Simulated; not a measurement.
# Ti2Ni2O8, PBE +U: a self-consistent calculation at fixed positions

Program: an electronic-structure code (development build), plane waves with its own PAW datasets. The cell is a known structure type with other elements put in, at an estimated volume. It was generated, and needn't be a real material.

## Input

Lengths are in Å, energies in eV and positions fractional. Keys for the starting density, mixing and convergence are left out.

```yaml
crystal:
  lattice:
    - [-0.03092369, 4.57793719, 0.0]
    - [2.32019743, 2.28896909, 5.26055211]
    - [2.32019743, 2.28896909, -5.26055211]
  atoms:
    - { symbol: Ti, position: [0.25, 0.6335, 0.3665], spin: 1.0 }
    - { symbol: Ti, position: [0.75, 0.3665, 0.6335], spin: -1.0 }
    - { symbol: Ni, position: [0.25, 0.13, 0.87], spin: 2.0 }
    - { symbol: Ni, position: [0.75, 0.87, 0.13], spin: -2.0 }
    - { symbol: O, position: [0.3612, 0.3547, 0.9383] }
    - { symbol: O, position: [0.1388, 0.0617, 0.6453] }
    - { symbol: O, position: [0.6388, 0.6453, 0.0617] }
    - { symbol: O, position: [0.8612, 0.9383, 0.3547] }
    - { symbol: O, position: [0.1204, 0.7099, 0.8113] }
    - { symbol: O, position: [0.3796, 0.1887, 0.2901] }
    - { symbol: O, position: [0.8796, 0.2901, 0.1887] }
    - { symbol: O, position: [0.6204, 0.8113, 0.7099] }
kpoints:
  mp_grid: { grid: [6, 4, 4], shift: [0.0, 0.0, 0.0] }
magnetization:
  spin_polarized: true
scf:
  occupations: { method: fermi_dirac }
hamiltonian:
  pseudopotentials: { kind: paw }
  xc: pbe
  hubbard:
    projectors: all-electron-ortho-atomic
    sites:
      - { species: Ni, l: d, u_eff: 1.09 }
      - { species: Ti, l: d, u_eff: 2.96 }
basis:
  ecutwfc: 420
```

## Result

- Free energy: -21200.6262 eV per cell, -1766.7189 eV per atom (its zero depends on the PAW datasets)
- Energy extrapolated to zero smearing: -21200.5161 eV per cell
- Valence electrons: 108
- k-points at the start of the run: 34
- Spin: collinear
- Total spin moment of the cell: about 0.0 μB

Electrons near each atom are the smooth valence density's integral over a sphere (radii in Å: Ti 1.40, Ni 1.38, O 0.95). The spheres may overlap, only waves up to 11 Å⁻¹ are summed, and the values aren't ionic charges. The spin moments are the program's own, from other spheres that don't overlap.

| Atom | Electrons | Spin moment, μB |
|---|---|---|
| Ti 1 | 10.81 | 0.01 |
| Ti 2 | 10.81 | -0.01 |
| Ni 3 | 22.31 | 0.69 |
| Ni 4 | 22.31 | -0.69 |
| O 5 | 5.86 | 0.07 |
| O 6 | 5.86 | 0.07 |
| O 7 | 5.86 | -0.07 |
| O 8 | 5.86 | -0.07 |
| O 9 | 5.89 | -0.10 |
| O 10 | 5.89 | -0.10 |
| O 11 | 5.89 | 0.10 |
| O 12 | 5.89 | 0.10 |

Long-wave Fourier components of the smooth valence density, as its integral over the cell times exp(-iG·r), in electrons:

| h k l | d, Å | Re | Im |
|---|---|---|---|
| 0 1 -1 | 5.261 | -5.44 | 0.00 |
| 0 0 1 | 4.269 | 13.6 | 0.00 |
| 0 1 0 | 4.269 | 13.6 | 0.00 |
| 1 0 1 | 4.198 | 12.4 | 0.00 |
| 1 1 0 | 4.198 | -12.4 | 0.00 |
| 0 1 -2 | 2.805 | -15.5 | 0.00 |
| 0 2 -1 | 2.805 | -15.5 | 0.00 |
| 1 2 -1 | 2.784 | -18.5 | 0.00 |
| 1 -1 2 | 2.784 | 18.5 | 0.00 |
| 1 -1 1 | 2.784 | 38.4 | 0.00 |
| 1 1 -1 | 2.784 | -38.4 | 0.00 |
| 1 0 2 | 2.770 | 39.5 | 0.00 |
| 1 2 0 | 2.770 | -39.5 | 0.00 |
| 0 2 -2 | 2.630 | -24.2 | 0.00 |

This state isn't known to be the ground state.
